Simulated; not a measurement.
# PdPr2Si4Al6, r2SCAN: a self-consistent calculation at fixed positions

Program: an electronic-structure code (development build), plane waves with its own PAW datasets. The cell is a known structure type with other elements put in, then strained and with its atoms displaced. It was generated, and needn't be a real material.

## Input

Lengths are in Å, energies in eV and positions fractional. Keys for the starting density, mixing and convergence are left out.

```yaml
crystal:
  lattice:
    - [2.127555, 3.689816, 0.002449]
    - [-2.131019, 3.691816, 0.014008]
    - [-0.045307, -2.422349, 17.156262]
  atoms:
    - { symbol: Pd, position: [0.963748, 0.006009, 0.003838] }
    - { symbol: Pr, position: [0.4322, 0.460087, 0.303659] }
    - { symbol: Pr, position: [0.540057, 0.591977, 0.704465] }
    - { symbol: Si, position: [0.10803, 0.151032, 0.399221] }
    - { symbol: Si, position: [0.889169, 0.847576, 0.599886] }
    - { symbol: Al, position: [0.705365, 0.670319, 0.041881] }
    - { symbol: Al, position: [0.37536, 0.280589, 0.947836] }
    - { symbol: Al, position: [0.806271, 0.828361, 0.44474] }
    - { symbol: Al, position: [0.193592, 0.189171, 0.559343] }
    - { symbol: Si, position: [0.684897, 0.778933, 0.203671] }
    - { symbol: Si, position: [0.291986, 0.234463, 0.799397] }
    - { symbol: Al, position: [0.031471, 0.048364, 0.155487] }
    - { symbol: Al, position: [0.936326, 0.945207, 0.836386] }
kpoints:
  mp_grid: { grid: [5, 5, 1], shift: [0.0, 0.0, 0.5] }
magnetization:
  spin_polarized: false
scf:
  occupations: { method: fermi_dirac }
  lower_state_search: standard
hamiltonian:
  pseudopotentials: { kind: paw }
  xc: r2scan
basis:
  ecutwfc: 500
```

## Result

- Free energy: -26684.4322 eV per cell, -2052.6486 eV per atom (its zero depends on the PAW datasets)
- Energy extrapolated to zero smearing: -26684.0711 eV per cell
- Valence electrons: 78
- k-points at the start of the run: 13
- Spin: not polarised

Electrons near each atom are the smooth valence density's integral over a sphere (radii in Å: Pd 1.40, Pr 1.40, Si 1.40, Al 1.40). The spheres may overlap, only waves up to 11 Å⁻¹ are summed, and the values aren't ionic charges.

| Atom | Electrons |
|---|---|
| Pd 1 | 17.63 |
| Pr 2 | 10.45 |
| Pr 3 | 10.47 |
| Si 4 | 3.45 |
| Si 5 | 3.44 |
| Al 6 | 2.14 |
| Al 7 | 2.17 |
| Al 8 | 2.02 |
| Al 9 | 2.02 |
| Si 10 | 3.41 |
| Si 11 | 3.56 |
| Al 12 | 2.03 |
| Al 13 | 2.07 |

Long-wave Fourier components of the smooth valence density, as its integral over the cell times exp(-iG·r), in electrons:

| h k l | d, Å | Re | Im |
|---|---|---|---|
| 0 0 1 | 17.161 | 9.27 | 0.05 |
| 0 0 2 | 8.581 | 0.45 | 0.32 |
| 0 0 3 | 5.721 | 26.0 | -2.24 |
| 0 0 4 | 4.290 | 17.3 | -2.12 |
| 0 1 0 | 3.683 | 5.09 | 1.51 |
| 1 1 -1 | 3.680 | 4.37 | 3.81 |
| 1 0 0 | 3.677 | 2.69 | 2.28 |
| 1 1 0 | 3.656 | 18.8 | 2.04 |
| 1 0 -1 | 3.651 | 15.9 | 4.54 |
| 0 1 -1 | 3.649 | 18.6 | -1.54 |
| 0 1 1 | 3.554 | 12.0 | -0.78 |
| 1 1 -2 | 3.544 | 9.95 | 3.42 |
| 1 0 1 | 3.542 | 11.9 | 2.96 |
| 1 1 1 | 3.479 | 15.3 | 1.51 |

This state isn't known to be the ground state.
